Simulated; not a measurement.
# Fe4O4Cl4, r2SCAN: a self-consistent calculation at fixed positions

Program: an electronic-structure code (development build), plane waves with its own PAW datasets. The cell matches entry 9009191 of the Crystallography Open Database, at 0.995 times its volume per atom.

## Input

Lengths are in Å, energies in eV and positions fractional. Keys for the starting density, mixing and convergence are left out.

```yaml
crystal:
  lattice:
    - [3.74356932, 3.29434101, 0.0]
    - [0.0, 3.29434101, 7.63688142]
    - [3.74356932, 0.0, 7.63688142]
  atoms:
    - { symbol: Fe, position: [0.2015, 0.2985, 0.7985], spin: 4.0 }
    - { symbol: Fe, position: [0.7015, 0.7985, 0.2985], spin: -4.0 }
    - { symbol: Fe, position: [0.2985, 0.7015, 0.2015], spin: 4.0 }
    - { symbol: Fe, position: [0.7985, 0.2015, 0.7015], spin: -4.0 }
    - { symbol: O, position: [0.0415, 0.9585, 0.9585] }
    - { symbol: O, position: [0.5415, 0.4585, 0.4585] }
    - { symbol: O, position: [0.4585, 0.0415, 0.0415] }
    - { symbol: O, position: [0.9585, 0.5415, 0.5415] }
    - { symbol: Cl, position: [0.3475, 0.6525, 0.6525] }
    - { symbol: Cl, position: [0.8475, 0.1525, 0.1525] }
    - { symbol: Cl, position: [0.1525, 0.3475, 0.3475] }
    - { symbol: Cl, position: [0.6525, 0.8475, 0.8475] }
kpoints:
  mp_grid: { grid: [4, 4, 4], shift: [0.0, 0.0, 0.0] }
magnetization:
  spin_polarized: true
scf:
  occupations: { method: fermi_dirac }
hamiltonian:
  pseudopotentials: { kind: paw }
  xc: r2scan
basis:
  ecutwfc: 500
```

## Result

- Free energy: -24556.8290 eV per cell, -2046.4024 eV per atom (its zero depends on the PAW datasets)
- Energy extrapolated to zero smearing: -24556.8264 eV per cell
- Valence electrons: 116
- k-points at the start of the run: 24
- Spin: collinear
- Total spin moment of the cell: about 0.0 μB

Electrons near each atom are the smooth valence density's integral over a sphere (radii in Å: Fe 1.40, O 0.95, Cl 1.28). The spheres may overlap, only waves up to 11 Å⁻¹ are summed, and the values aren't ionic charges. The spin moments are the program's own, from other spheres that don't overlap.

| Atom | Electrons | Spin moment, μB |
|---|---|---|
| Fe 1 | 16.04 | 3.63 |
| Fe 2 | 16.04 | -3.63 |
| Fe 3 | 16.04 | 3.63 |
| Fe 4 | 16.04 | -3.63 |
| O 5 | 5.79 | 0.00 |
| O 6 | 5.79 | 0.00 |
| O 7 | 5.79 | 0.00 |
| O 8 | 5.79 | 0.00 |
| Cl 9 | 6.31 | 0.00 |
| Cl 10 | 6.31 | 0.00 |
| Cl 11 | 6.31 | 0.00 |
| Cl 12 | 6.31 | 0.00 |

Long-wave Fourier components of the smooth valence density, as its integral over the cell times exp(-iG·r), in electrons:

| h k l | d, Å | Re | Im |
|---|---|---|---|
| 0 1 1 | 7.637 | 60.1 | 0.00 |
| 0 2 2 | 3.818 | 13.1 | 0.00 |
| 1 1 2 | 3.361 | 0.00 | -32.7 |
| 1 -1 0 | 3.361 | 0.00 | 32.7 |
| 1 0 -1 | 3.025 | 0.00 | -21.2 |
| 1 2 1 | 3.025 | 0.00 | 21.2 |
| 1 2 3 | 2.673 | 0.00 | -17.9 |
| 1 -2 -1 | 2.673 | 0.00 | 17.9 |
| 0 3 3 | 2.546 | -1.24 | 0.00 |
| 1 -1 -2 | 2.494 | 0.00 | -57.5 |
| 1 3 2 | 2.494 | 0.00 | 57.5 |
| 0 1 -1 | 2.473 | -14.1 | 0.00 |
| 2 1 1 | 2.473 | -14.2 | 0.00 |
| 0 0 2 | 2.353 | -21.5 | 0.00 |

This state isn't known to be the ground state.
